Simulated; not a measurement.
# Fe2Li2As2, a composed functional: a self-consistent calculation at fixed positions

Program: an electronic-structure code (development build), plane waves with its own PAW datasets. The cell matches entry 9008326 of the Crystallography Open Database, at 1.020 times its volume per atom.

## Input

Lengths are in Å, energies in eV and positions fractional. Keys for the starting density, mixing and convergence are left out.

```yaml
crystal:
  lattice:
    - [3.80068, 0.0, 0.0]
    - [0.0, 3.80068, 0.0]
    - [0.0, 0.0, 6.390498]
  atoms:
    - { symbol: Fe, position: [0.0, 0.0, 0.0], spin: 4.0 }
    - { symbol: Fe, position: [0.5, 0.5, 0.0], spin: 4.0 }
    - { symbol: Li, position: [0.5, 0.0, 0.76] }
    - { symbol: Li, position: [0.0, 0.5, 0.24] }
    - { symbol: As, position: [0.5, 0.0, 0.24] }
    - { symbol: As, position: [0.0, 0.5, 0.76] }
kpoints:
  mp_grid: { grid: [5, 5, 3], shift: [0, 0, 0] }
magnetization:
  spin_polarized: true
scf:
  occupations: { method: fermi_dirac }
hamiltonian:
  pseudopotentials: { kind: paw }
  xc: { preset: r2scan0, exx: 0.331 }
basis:
  ecutwfc: 500
```

## Result

- Free energy: -19104.8267 eV per cell, -3184.1378 eV per atom (its zero depends on the PAW datasets)
- Energy extrapolated to zero smearing: -19104.8263 eV per cell
- Valence electrons: 68
- k-points at the start of the run: 12
- Spin: collinear
- Total spin moment of the cell: about 7.2 μB

Electrons near each atom are the smooth valence density's integral over a sphere (radii in Å: Fe 1.40, Li 1.40, As 1.40). The spheres may overlap, only waves up to 11 Å⁻¹ are summed, and the values aren't ionic charges. The spin moments are the program's own, from other spheres that don't overlap.

| Atom | Electrons | Spin moment, μB |
|---|---|---|
| Fe 1 | 15.88 | 3.24 |
| Fe 2 | 15.81 | 3.39 |
| Li 3 | 3.14 | -0.02 |
| Li 4 | 3.12 | 0.00 |
| As 5 | 14.38 | 0.07 |
| As 6 | 14.37 | 0.12 |

Long-wave Fourier components of the smooth valence density, as its integral over the cell times exp(-iG·r), in electrons:

| h k l | d, Å | Re | Im |
|---|---|---|---|
| 0 0 1 | 6.391 | 31.3 | 0.00 |
| 0 1 0 | 3.801 | 0.03 | 0.00 |
| 0 1 1 | 3.267 | 0.04 | -17.4 |
| 0 1 -1 | 3.267 | 0.04 | 17.4 |
| 1 0 1 | 3.267 | 0.03 | 17.4 |
| 1 0 -1 | 3.267 | 0.03 | -17.4 |
| 0 0 2 | 3.195 | -1.06 | 0.02 |
| 1 1 0 | 2.688 | -0.87 | 0.00 |
| 1 -1 0 | 2.688 | -0.87 | 0.00 |
| 1 1 1 | 2.477 | 18.7 | -0.01 |
| 1 1 -1 | 2.477 | 18.7 | 0.01 |
| 1 -1 1 | 2.477 | 18.7 | -0.01 |
| 1 -1 -1 | 2.477 | 18.7 | 0.01 |
| 0 1 2 | 2.446 | 0.05 | -1.65 |

This state isn't known to be the ground state.
